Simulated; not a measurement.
# Ga2Cu2As2S4, PBE: a self-consistent calculation at fixed positions

Program: an electronic-structure code (development build), plane waves with its own PAW datasets. The cell is a known structure type with other elements put in, then strained and with its atoms displaced. It was generated, and needn't be a real material.

## Input

Lengths are in Å, energies in eV and positions fractional. Keys for the starting density, mixing and convergence are left out.

```yaml
crystal:
  lattice:
    - [3.756727, -0.00076, 0.013149]
    - [1.87997, -7.900292, -0.276214]
    - [-0.020487, -0.208476, -6.063652]
  atoms:
    - { symbol: Ga, position: [0.249885, 0.63023, 0.774625] }
    - { symbol: Ga, position: [0.847413, 0.348007, 0.282599] }
    - { symbol: Cu, position: [0.529602, 0.079959, 0.7671] }
    - { symbol: Cu, position: [0.526839, 0.912064, 0.256712] }
    - { symbol: As, position: [0.274755, 0.527578, 0.14971] }
    - { symbol: As, position: [0.839443, 0.445868, 0.609409] }
    - { symbol: S, position: [0.472086, 0.177779, 0.336044] }
    - { symbol: S, position: [0.674635, 0.834803, 0.83366] }
    - { symbol: S, position: [0.22542, 0.762622, 0.366906] }
    - { symbol: S, position: [0.923552, 0.25313, 0.878255] }
kpoints:
  mp_grid: { grid: [5, 3, 3], shift: [0.0, 0.0, 0.0] }
magnetization:
  spin_polarized: false
scf:
  occupations: { method: fermi_dirac, width: 0.0114 }
  lower_state_search: "off"
hamiltonian:
  pseudopotentials: { kind: paw }
  xc: pbe
basis:
  ecutwfc: 420
```

## Result

- Free energy: -34136.0281 eV per cell, -3413.6028 eV per atom (its zero depends on the PAW datasets)
- Energy extrapolated to zero smearing: -34136.0264 eV per cell
- Valence electrons: 118
- k-points at the start of the run: 23
- Spin: not polarised

Electrons near each atom are the smooth valence density's integral over a sphere (radii in Å: Ga 1.40, Cu 1.40, As 1.40, S 1.32). The spheres may overlap, only waves up to 11 Å⁻¹ are summed, and the values aren't ionic charges.

| Atom | Electrons |
|---|---|
| Ga 1 | 12.13 |
| Ga 2 | 12.69 |
| Cu 3 | 18.82 |
| Cu 4 | 18.95 |
| As 5 | 14.21 |
| As 6 | 14.41 |
| S 7 | 5.50 |
| S 8 | 5.60 |
| S 9 | 5.62 |
| S 10 | 5.45 |

Long-wave Fourier components of the smooth valence density, as its integral over the cell times exp(-iG·r), in electrons:

| h k l | d, Å | Re | Im |
|---|---|---|---|
| 0 1 0 | 7.886 | -5.49 | -2.68 |
| 0 0 1 | 6.052 | -1.69 | -2.47 |
| 0 1 1 | 4.972 | 7.09 | 5.87 |
| 0 1 -1 | 4.646 | -1.46 | 2.57 |
| 0 2 0 | 3.943 | 20.3 | 4.72 |
| 1 1 0 | 3.655 | -15.5 | 1.37 |
| 1 0 0 | 3.654 | -22.4 | 2.88 |
| 0 2 1 | 3.415 | 34.1 | -8.87 |
| 0 2 -1 | 3.203 | -32.2 | -11.5 |
| 1 0 -1 | 3.160 | -1.85 | -13.7 |
| 1 1 1 | 3.142 | -9.80 | 14.1 |
| 1 1 -1 | 3.116 | 13.7 | 14.8 |
| 1 0 1 | 3.097 | -7.81 | -8.89 |
| 1 2 0 | 3.058 | -40.7 | 7.72 |

This state isn't known to be the ground state.
